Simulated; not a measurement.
# Co4Mn4As4, r2SCAN: a self-consistent calculation at fixed positions

Program: an electronic-structure code (development build), plane waves with its own PAW datasets. The cell is a known structure type with other elements put in, then strained and with its atoms displaced. It was generated, and needn't be a real material.

## Input

Lengths are in Å, energies in eV and positions fractional. Keys for the starting density, mixing and convergence are left out.

```yaml
crystal:
  lattice:
    - [6.143696, -0.005801, -0.11722]
    - [-0.003397, 3.644571, -0.003728]
    - [-0.132108, -0.007175, 7.312372]
  atoms:
    - { symbol: Co, position: [0.135947, 0.246916, 0.447634] }
    - { symbol: Co, position: [0.360253, 0.746254, 0.948235] }
    - { symbol: Co, position: [0.624694, 0.254481, 0.042696] }
    - { symbol: Co, position: [0.865815, 0.745872, 0.548537] }
    - { symbol: Mn, position: [0.034002, 0.248814, 0.835947] }
    - { symbol: Mn, position: [0.473082, 0.739584, 0.346563] }
    - { symbol: Mn, position: [0.531615, 0.235015, 0.666607] }
    - { symbol: Mn, position: [0.965727, 0.761306, 0.170172] }
    - { symbol: As, position: [0.77146, 0.250919, 0.374711] }
    - { symbol: As, position: [0.73959, 0.759832, 0.869493] }
    - { symbol: As, position: [0.263798, 0.242736, 0.129073] }
    - { symbol: As, position: [0.237788, 0.756381, 0.623967] }
kpoints:
  mp_grid: { grid: [3, 5, 3], shift: [0.5, 0.0, 0.0] }
magnetization:
  spin_polarized: false
scf:
  occupations: { method: fermi_dirac }
  lower_state_search: "off"
hamiltonian:
  pseudopotentials: { kind: paw }
  xc: r2scan
basis:
  ecutwfc: 500
```

## Result

- Free energy: -55595.7704 eV per cell, -4632.9809 eV per atom (its zero depends on the PAW datasets)
- Energy extrapolated to zero smearing: -55595.3959 eV per cell
- Valence electrons: 188
- k-points at the start of the run: 23
- Spin: not polarised

Electrons near each atom are the smooth valence density's integral over a sphere (radii in Å: Co 1.39, Mn 1.40, As 1.40). The spheres may overlap, only waves up to 11 Å⁻¹ are summed, and the values aren't ionic charges.

| Atom | Electrons |
|---|---|
| Co 1 | 17.14 |
| Co 2 | 17.02 |
| Co 3 | 17.02 |
| Co 4 | 17.13 |
| Mn 5 | 14.35 |
| Mn 6 | 14.36 |
| Mn 7 | 14.37 |
| Mn 8 | 14.34 |
| As 9 | 14.60 |
| As 10 | 14.50 |
| As 11 | 14.52 |
| As 12 | 14.58 |

Long-wave Fourier components of the smooth valence density, as the integral over the cell of the density times exp(-iG·r), in electrons:

| h k l | d, Å | Re | Im |
|---|---|---|---|
| 0 0 1 | 7.309 | -1.51 | 0.87 |
| 1 0 0 | 6.141 | 0.23 | -0.76 |
| 1 0 -1 | 4.790 | -15.0 | 0.74 |
| 1 0 1 | 4.618 | -15.6 | -2.26 |
| 0 0 2 | 3.654 | 22.5 | 3.11 |
| 0 1 0 | 3.645 | 2.05 | -0.02 |
| 0 1 -1 | 3.264 | 9.17 | -2.78 |
| 0 1 1 | 3.259 | -8.62 | -0.46 |
| 1 0 -2 | 3.193 | 9.39 | -1.22 |
| 1 -1 0 | 3.137 | 1.90 | -0.83 |
| 1 1 0 | 3.131 | -0.17 | 0.21 |
| 1 0 2 | 3.090 | -13.5 | -0.43 |
| 2 0 0 | 3.070 | -6.58 | 0.85 |
| 1 -1 -1 | 2.901 | -2.59 | 2.26 |

This state isn't known to be the ground state. Spin polarisation was switched off, and a magnetic state may lie much lower.
